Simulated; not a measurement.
# Na2B2F8, PBE: a self-consistent calculation at fixed positions

Program: an electronic-structure code (development build), plane waves with its own PAW datasets. The cell is strained, with displaced atoms. It was generated, and needn't be a real material.

## Input

Lengths are in Å, energies in eV and positions fractional. Keys for the starting density, mixing and convergence are left out.

```yaml
crystal:
  lattice:
    - [3.477916, 3.174354, -0.002775]
    - [3.460311, -3.155133, 0.028172]
    - [-0.025228, 0.033565, -6.999164]
  atoms:
    - { symbol: Na, position: [0.663393, 0.343407, 0.765462] }
    - { symbol: Na, position: [0.333438, 0.6599, 0.238158] }
    - { symbol: B, position: [0.142702, 0.824015, 0.752898] }
    - { symbol: B, position: [0.807547, 0.148198, 0.255862] }
    - { symbol: F, position: [0.302533, 0.726596, 0.896872] }
    - { symbol: F, position: [0.726018, 0.281025, 0.407831] }
    - { symbol: F, position: [0.726874, 0.273396, 0.081867] }
    - { symbol: F, position: [0.297131, 0.717814, 0.583401] }
    - { symbol: F, position: [0.20552, 0.133129, 0.751983] }
    - { symbol: F, position: [0.808489, 0.881858, 0.253728] }
    - { symbol: F, position: [0.135543, 0.207888, 0.238705] }
    - { symbol: F, position: [0.865534, 0.798632, 0.743504] }
kpoints:
  mp_grid: { grid: [4, 4, 3], shift: [0.0, 0.0, 0.0] }
magnetization:
  spin_polarized: false
scf:
  occupations: { method: fermi_dirac }
  lower_state_search: "off"
hamiltonian:
  pseudopotentials: { kind: paw }
  xc: pbe
basis:
  ecutwfc: 420
```

## Result

- Free energy: -9763.0204 eV per cell, -813.5850 eV per atom (its zero depends on the PAW datasets)
- Energy extrapolated to zero smearing: -9763.0204 eV per cell
- Valence electrons: 80
- k-points at the start of the run: 26
- Spin: not polarised

Electrons near each atom are the smooth valence density's integral over a sphere (radii in Å: Na 1.40, B 1.15, F 0.96). The spheres may overlap, only waves up to 11 Å⁻¹ are summed, and the values aren't ionic charges.

| Atom | Electrons |
|---|---|
| Na 1 | 8.22 |
| Na 2 | 8.19 |
| B 3 | 6.34 |
| B 4 | 7.17 |
| F 5 | 6.90 |
| F 6 | 6.93 |
| F 7 | 6.86 |
| F 8 | 6.82 |
| F 9 | 6.79 |
| F 10 | 6.96 |
| F 11 | 6.76 |
| F 12 | 6.88 |

Long-wave Fourier components of the smooth valence density, as its integral over the cell times exp(-iG·r), in electrons:

| h k l | d, Å | Re | Im |
|---|---|---|---|
| 0 0 1 | 6.999 | 1.24 | 0.41 |
| 1 0 0 | 4.689 | 0.75 | 0.25 |
| 0 1 0 | 4.663 | 1.81 | -0.44 |
| 0 1 -1 | 3.902 | 6.27 | -0.99 |
| 1 0 1 | 3.900 | 4.66 | -1.34 |
| 1 0 -1 | 3.891 | -5.81 | 1.45 |
| 0 1 1 | 3.859 | -6.51 | -2.11 |
| 0 0 2 | 3.499 | -30.0 | 0.45 |
| 1 1 0 | 3.469 | 28.3 | -0.72 |
| 1 -1 0 | 3.165 | -7.42 | 1.79 |
| 1 1 -1 | 3.117 | -1.09 | -0.51 |
| 1 1 1 | 3.099 | 2.70 | -1.25 |
| 1 -1 1 | 2.894 | 17.9 | 0.38 |
| 1 -1 -1 | 2.873 | -18.5 | -0.62 |

This state isn't known to be the ground state.
